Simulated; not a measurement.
# Ca3Si2, a composed functional: a self-consistent calculation at fixed positions

Program: an electronic-structure code (development build), plane waves with its own PAW datasets. The cell is a known structure type with other elements put in, then strained and with its atoms displaced. It was generated, and needn't be a real material.

## Input

Lengths are in Å, energies in eV and positions fractional. Keys for the starting density, mixing and convergence are left out.

```yaml
crystal:
  lattice:
    - [2.390772, 4.187254, -0.049019]
    - [-2.448532, 4.220601, -0.005448]
    - [-2.475493, 1.384625, 5.266392]
  atoms:
    - { symbol: Ca, position: [0.416138, 0.181512, 0.20561] }
    - { symbol: Ca, position: [0.619165, 0.772556, 0.79729] }
    - { symbol: Ca, position: [0.011965, 0.001457, 0.005902] }
    - { symbol: Si, position: [0.836737, 0.395029, 0.403808] }
    - { symbol: Si, position: [0.20744, 0.604659, 0.604864] }
kpoints:
  mp_grid: { grid: [5, 5, 4], shift: [0.0, 0.0, 0.0] }
magnetization:
  spin_polarized: false
scf:
  occupations: { method: tetrahedron }
  lower_state_search: "off"
hamiltonian:
  pseudopotentials: { kind: paw }
  xc: { exchange: r2scan, correlation: pbe }
basis:
  ecutwfc: 500
```

## Result

- Free energy: -6741.4866 eV per cell, -1348.2973 eV per atom (its zero depends on the PAW datasets)
- Valence electrons: 38
- k-points at the start of the run: 51
- Spin: not polarised

Electrons near each atom are the smooth valence density's integral over a sphere (radii in Å: Ca 1.40, Si 1.40). The spheres may overlap, only waves up to 11 Å⁻¹ are summed, and the values aren't ionic charges.

| Atom | Electrons |
|---|---|
| Ca 1 | 8.64 |
| Ca 2 | 8.64 |
| Ca 3 | 8.61 |
| Si 4 | 3.13 |
| Si 5 | 3.13 |

Long-wave Fourier components of the smooth valence density, as its integral over the cell times exp(-iG·r), in electrons:

| h k l | d, Å | Re | Im |
|---|---|---|---|
| 0 0 1 | 5.253 | 7.99 | -0.21 |
| 0 1 1 | 4.085 | -3.54 | -1.93 |
| 1 1 0 | 4.075 | -3.20 | -1.09 |
| 1 0 0 | 4.008 | -2.53 | 0.48 |
| 1 0 -1 | 3.718 | 7.84 | -0.34 |
| 0 1 0 | 3.705 | 7.25 | 0.51 |
| 1 1 1 | 3.689 | 8.24 | -0.16 |
| 1 1 -1 | 2.893 | -2.61 | -0.68 |
| 0 1 2 | 2.893 | -2.10 | -1.50 |
| 1 0 1 | 2.832 | -2.77 | 0.35 |
| 0 0 2 | 2.626 | -3.30 | -0.22 |
| 1 0 -2 | 2.541 | 15.2 | -0.97 |
| 0 1 -1 | 2.514 | 15.0 | 1.59 |
| 1 1 2 | 2.506 | 14.9 | -0.79 |

This state isn't known to be the ground state.
